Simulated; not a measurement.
# CeIr5, r2SCAN with spin-orbit coupling: a self-consistent calculation at fixed positions

Program: an electronic-structure code (development build), plane waves with its own PAW datasets. The cell is a known structure type with other elements put in, at an estimated volume. It was generated, and needn't be a real material.

## Input

Lengths are in Å, energies in eV and positions fractional. Keys for the starting density, mixing and convergence are left out.

```yaml
crystal:
  lattice:
    - [0.0, 3.708513, 3.708513]
    - [3.708513, 0.0, 3.708513]
    - [3.708513, 3.708513, 0.0]
  atoms:
    - { symbol: Ce, position: [0.0, 0.0, 0.0] }
    - { symbol: Ir, position: [0.625, 0.625, 0.625] }
    - { symbol: Ir, position: [0.125, 0.625, 0.625] }
    - { symbol: Ir, position: [0.625, 0.625, 0.125] }
    - { symbol: Ir, position: [0.625, 0.125, 0.625] }
    - { symbol: Ir, position: [0.25, 0.25, 0.25] }
kpoints:
  mp_grid: { grid: [4, 4, 4], shift: [0.0, 0.0, 0.0] }
magnetization:
  noncollinear: true
  spin_orbit: true
scf:
  occupations: { method: fermi_dirac }
hamiltonian:
  pseudopotentials: { kind: paw_fr }
  xc: r2scan
basis:
  ecutwfc: 500
```

## Result

- Free energy: -66195.4503 eV per cell, -11032.5750 eV per atom (its zero depends on the PAW datasets)
- Energy extrapolated to zero smearing: -66195.3025 eV per cell
- Valence electrons: 97
- k-points at the start of the run: 8
- Spin: spinor wavefunctions, with every site's spin moment under 0.01 μB

Electrons near each atom are the smooth valence density's integral over a sphere (radii in Å: Ce 1.40, Ir 1.40). The spheres may overlap, only waves up to 11 Å⁻¹ are summed, and the values aren't ionic charges.

| Atom | Electrons |
|---|---|
| Ce 1 | 9.42 |
| Ir 2 | 16.20 |
| Ir 3 | 16.20 |
| Ir 4 | 16.20 |
| Ir 5 | 16.20 |
| Ir 6 | 15.64 |

Long-wave Fourier components of the smooth valence density, as the integral over the cell of the density times exp(-iG·r), in electrons:

| h k l | d, Å | Re | Im |
|---|---|---|---|
| 0 0 1 | 4.282 | -11.0 | 5.32 |
| 0 1 0 | 4.282 | -11.0 | 5.32 |
| 1 0 0 | 4.282 | -11.0 | 5.32 |
| 1 1 1 | 4.282 | -11.0 | -5.32 |
| 0 1 1 | 3.708 | -5.66 | 0.00 |
| 1 0 1 | 3.708 | -5.66 | 0.00 |
| 1 1 0 | 3.708 | -5.66 | 0.00 |
| 1 2 1 | 2.622 | 11.9 | 0.00 |
| 2 1 1 | 2.622 | 11.9 | 0.00 |
| 0 1 -1 | 2.622 | 11.9 | 0.00 |
| 1 0 -1 | 2.622 | 11.9 | 0.00 |
| 1 1 2 | 2.622 | 11.9 | 0.00 |
| 1 -1 0 | 2.622 | 11.9 | 0.00 |
| 0 1 2 | 2.236 | 11.9 | 16.6 |

This state isn't known to be the ground state. An open f shell has many self-consistent states, and a run often ends in a higher one.
